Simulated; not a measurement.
# Rb4Na4Co6, PBE: a self-consistent calculation at fixed positions

Program: an electronic-structure code (development build), plane waves with its own PAW datasets. The cell is disordered. It was generated, and needn't be a real material.

## Input

Lengths are in Å, energies in eV and positions fractional. Keys for the starting density, mixing and convergence are left out.

```yaml
crystal:
  lattice:
    - [7.115923, 0.269452, 0.273297]
    - [-0.196407, 6.302943, -0.551169]
    - [-0.325544, 1.542702, 7.236451]
  atoms:
    - { symbol: Rb, position: [0.581214, 0.727158, 0.024034] }
    - { symbol: Rb, position: [0.983615, 0.98399, 0.843477] }
    - { symbol: Rb, position: [0.023547, 0.92349, 0.311969] }
    - { symbol: Rb, position: [0.38444, 0.702372, 0.600339] }
    - { symbol: Na, position: [0.160744, 0.296043, 0.523034] }
    - { symbol: Na, position: [0.698111, 0.354137, 0.70841] }
    - { symbol: Na, position: [0.262689, 0.375303, 0.006382] }
    - { symbol: Na, position: [0.896436, 0.393553, 0.163968] }
    - { symbol: Co, position: [0.465586, 0.404533, 0.324358] }
    - { symbol: Co, position: [0.601821, 0.197737, 0.036808] }
    - { symbol: Co, position: [0.728823, 0.609511, 0.403679] }
    - { symbol: Co, position: [0.384719, 0.085529, 0.787912] }
    - { symbol: Co, position: [0.42651, 0.007766, 0.275342] }
    - { symbol: Co, position: [0.980254, 0.616085, 0.63947] }
kpoints:
  mp_grid: { grid: [3, 3, 3], shift: [0.0, 0.5, 0.5] }
magnetization:
  spin_polarized: false
scf:
  occupations: { method: fermi_dirac }
  lower_state_search: "off"
hamiltonian:
  pseudopotentials: { kind: paw }
  xc: pbe
basis:
  ecutwfc: 420
```

## Result

- Free energy: -49753.3812 eV per cell, -3553.8129 eV per atom (its zero depends on the PAW datasets)
- Energy extrapolated to zero smearing: -49752.8189 eV per cell
- Valence electrons: 174
- k-points at the start of the run: 14
- Spin: not polarised

Electrons near each atom are the smooth valence density's integral over a sphere (radii in Å: Rb 1.40, Na 1.40, Co 1.39). The spheres may overlap, only waves up to 11 Å⁻¹ are summed, and the values aren't ionic charges.

| Atom | Electrons |
|---|---|
| Rb 1 | 7.58 |
| Rb 2 | 7.53 |
| Rb 3 | 7.54 |
| Rb 4 | 7.57 |
| Na 5 | 8.50 |
| Na 6 | 8.52 |
| Na 7 | 8.44 |
| Na 8 | 8.41 |
| Co 9 | 16.29 |
| Co 10 | 16.37 |
| Co 11 | 16.36 |
| Co 12 | 16.25 |
| Co 13 | 16.25 |
| Co 14 | 16.31 |

Long-wave Fourier components of the smooth valence density, as its integral over the cell times exp(-iG·r), in electrons:

| h k l | d, Å | Re | Im |
|---|---|---|---|
| 0 0 1 | 7.349 | -9.00 | -10.7 |
| 1 0 0 | 7.126 | -30.8 | 2.20 |
| 0 1 0 | 6.281 | -11.8 | -19.2 |
| 1 0 1 | 5.119 | -6.68 | 23.6 |
| 1 0 -1 | 5.113 | -23.8 | -19.4 |
| 0 1 1 | 5.096 | 20.8 | -19.5 |
| 1 1 0 | 4.720 | -25.8 | 0.27 |
| 1 -1 0 | 4.705 | -3.55 | -45.6 |
| 0 1 -1 | 4.508 | 28.1 | -29.4 |
| 1 1 1 | 4.152 | 1.63 | 10.1 |
| 1 -1 -1 | 4.139 | -16.9 | 22.9 |
| 1 1 -1 | 3.812 | 12.5 | 19.9 |
| 1 -1 1 | 3.807 | -11.5 | -2.91 |
| 0 0 2 | 3.675 | -13.6 | 4.40 |

This state isn't known to be the ground state.
